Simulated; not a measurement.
# Sn2ZnNa6, a composed functional: a self-consistent calculation at fixed positions

Program: an electronic-structure code (development build), plane waves with its own PAW datasets. The cell is strained, with displaced atoms. It was generated, and needn't be a real material.

## Input

Lengths are in Å, energies in eV and positions fractional. Keys for the starting density, mixing and convergence are left out.

```yaml
crystal:
  lattice:
    - [0.170976, 5.355922, 0.057004]
    - [4.801665, -2.520567, -0.111183]
    - [1.419886, -0.05521, -8.995712]
  atoms:
    - { symbol: Sn, position: [0.132971, 0.235695, 0.773821] }
    - { symbol: Sn, position: [0.798935, 0.683315, 0.241814] }
    - { symbol: Zn, position: [0.965973, 0.961169, 0.979998] }
    - { symbol: Na, position: [0.408662, 0.959041, 0.730328] }
    - { symbol: Na, position: [0.499363, 0.030841, 0.291696] }
    - { symbol: Na, position: [0.316008, 0.573466, 0.050385] }
    - { symbol: Na, position: [0.721694, 0.420991, 0.930279] }
    - { symbol: Na, position: [0.162316, 0.350608, 0.432111] }
    - { symbol: Na, position: [0.828369, 0.65715, 0.594847] }
kpoints:
  mp_grid: { grid: [4, 4, 2], shift: [0.0, 0.5, 0.5] }
magnetization:
  spin_polarized: false
scf:
  occupations: { method: fermi_dirac }
  lower_state_search: "off"
hamiltonian:
  pseudopotentials: { kind: paw }
  xc:
    exchange: { pbe: { weight: 1.0, kappa: 0.709, mu: 0.1972 } }
    correlation: { pbe: { weight: 1.0, beta: 0.0309 } }
basis:
  ecutwfc: 420
```

## Result

- Free energy: -24284.0726 eV per cell, -2698.2303 eV per atom (its zero depends on the PAW datasets)
- Energy extrapolated to zero smearing: -24284.0509 eV per cell
- Valence electrons: 94
- k-points at the start of the run: 16
- Spin: not polarised

Electrons near each atom are the smooth valence density's integral over a sphere (radii in Å: Sn 1.40, Zn 1.40, Na 1.40). The spheres may overlap, only waves up to 11 Å⁻¹ are summed, and the values aren't ionic charges.

| Atom | Electrons |
|---|---|
| Sn 1 | 12.62 |
| Sn 2 | 12.34 |
| Zn 3 | 11.66 |
| Na 4 | 8.38 |
| Na 5 | 8.29 |
| Na 6 | 8.32 |
| Na 7 | 8.35 |
| Na 8 | 8.27 |
| Na 9 | 8.25 |

Long-wave Fourier components of the smooth valence density, as its integral over the cell times exp(-iG·r), in electrons:

| h k l | d, Å | Re | Im |
|---|---|---|---|
| 0 0 1 | 8.969 | 11.7 | 3.69 |
| 1 0 0 | 4.811 | 10.0 | 1.09 |
| 0 1 0 | 4.806 | -1.14 | 1.96 |
| 0 1 1 | 4.580 | 15.5 | 7.27 |
| 1 -1 0 | 4.545 | 16.1 | -4.12 |
| 0 0 2 | 4.484 | -6.70 | 6.55 |
| 1 0 1 | 4.362 | 13.1 | 9.33 |
| 1 -1 -1 | 4.231 | 6.59 | -0.94 |
| 1 0 -1 | 4.128 | -6.84 | -4.26 |
| 0 1 -1 | 3.960 | -10.6 | -3.40 |
| 1 -1 1 | 3.898 | 5.88 | 2.37 |
| 0 1 2 | 3.606 | 4.11 | 4.98 |
| 1 0 2 | 3.394 | 14.9 | 3.08 |
| 1 -1 -2 | 3.368 | 12.0 | 7.82 |

This state isn't known to be the ground state.
